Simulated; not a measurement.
# Cl6Ru2, r2SCAN with spin-orbit coupling: a self-consistent calculation at fixed positions

Program: an electronic-structure code (development build), plane waves with its own PAW datasets. The cell is strained, with displaced atoms. It was generated, and needn't be a real material.

## Input

Lengths are in Å, energies in eV and positions fractional. Keys for the starting density, mixing and convergence are left out.

```yaml
crystal:
  lattice:
    - [6.027492, 0.000563, 0.036786]
    - [-3.013258, 5.233658, -0.015557]
    - [0.033952, 0.003023, 5.536655]
  atoms:
    - { symbol: Cl, position: [0.282416, 0.992379, 0.270584] }
    - { symbol: Cl, position: [0.30391, 0.307956, 0.741236] }
    - { symbol: Cl, position: [0.988881, 0.303669, 0.249692] }
    - { symbol: Cl, position: [0.711621, 0.019317, 0.752427] }
    - { symbol: Cl, position: [0.712519, 0.683712, 0.276245] }
    - { symbol: Cl, position: [0.996245, 0.689474, 0.738861] }
    - { symbol: Ru, position: [0.969229, 0.972691, 0.980479], spin: 2, spin_axis: [0.00613, 0.00055, 0.99998] }
    - { symbol: Ru, position: [0.007223, 0.011376, 0.51176], spin: 2, spin_axis: [0.00613, 0.00055, 0.99998] }
kpoints:
  mp_grid: { grid: [4, 4, 3], shift: [0.5, 0.5, 0.5] }
magnetization:
  noncollinear: true
  spin_orbit: true
scf:
  occupations: { method: fermi_dirac }
hamiltonian:
  pseudopotentials: { kind: paw_fr }
  xc: r2scan
basis:
  ecutwfc: 500
```

## Result

- Free energy: -18272.3991 eV per cell, -2284.0499 eV per atom (its zero depends on the PAW datasets)
- Energy extrapolated to zero smearing: -18272.3302 eV per cell
- Valence electrons: 74
- k-points at the start of the run: 48
- Spin: spinor wavefunctions
- Total spin moment of the cell: about (0.0, 0.0, 0.1) μB

Electrons near each atom are the smooth valence density's integral over a sphere (radii in Å: Cl 1.28, Ru 1.40). The spheres may overlap, only waves up to 11 Å⁻¹ are summed, and the values aren't ionic charges. The spin moments are the program's own, under a smooth weight round each atom that overlaps its neighbours', so an atom can show some of a neighbour's spin and they needn't add up to the total.

| Atom | Electrons | Spin moment (x, y, z), μB |
|---|---|---|
| Cl 1 | 6.40 | 0.00, 0.00, 0.00 |
| Cl 2 | 6.35 | 0.00, 0.00, 0.00 |
| Cl 3 | 6.28 | 0.00, 0.00, 0.00 |
| Cl 4 | 6.50 | 0.00, 0.00, 0.00 |
| Cl 5 | 6.34 | 0.00, 0.00, 0.00 |
| Cl 6 | 6.38 | 0.00, 0.00, 0.00 |
| Ru 7 | 15.52 | 0.00, 0.00, 0.01 |
| Ru 8 | 15.83 | 0.00, 0.00, 0.01 |

Long-wave Fourier components of the smooth valence density, as the integral over the cell of the density times exp(-iG·r), in electrons:

| h k l | d, Å | Re | Im |
|---|---|---|---|
| 0 0 1 | 5.536 | -2.35 | 2.70 |
| 0 1 0 | 5.234 | 29.1 | 0.71 |
| 1 0 0 | 5.224 | 31.6 | 2.53 |
| 1 -1 0 | 5.223 | 29.9 | -0.49 |
| 1 0 1 | 3.821 | -0.42 | 4.46 |
| 1 -1 1 | 3.818 | -1.95 | 3.17 |
| 0 1 1 | 3.805 | 0.18 | 4.24 |
| 0 1 -1 | 3.801 | -0.63 | -0.33 |
| 1 -1 -1 | 3.780 | 0.32 | -1.13 |
| 1 0 -1 | 3.778 | -0.01 | 1.21 |
| 1 1 0 | 3.020 | 9.91 | 2.32 |
| 1 -2 0 | 3.019 | 8.12 | -0.46 |
| 2 -1 0 | 3.014 | 9.07 | 1.39 |
| 0 0 2 | 2.768 | -0.88 | 2.00 |

This state isn't known to be the ground state.
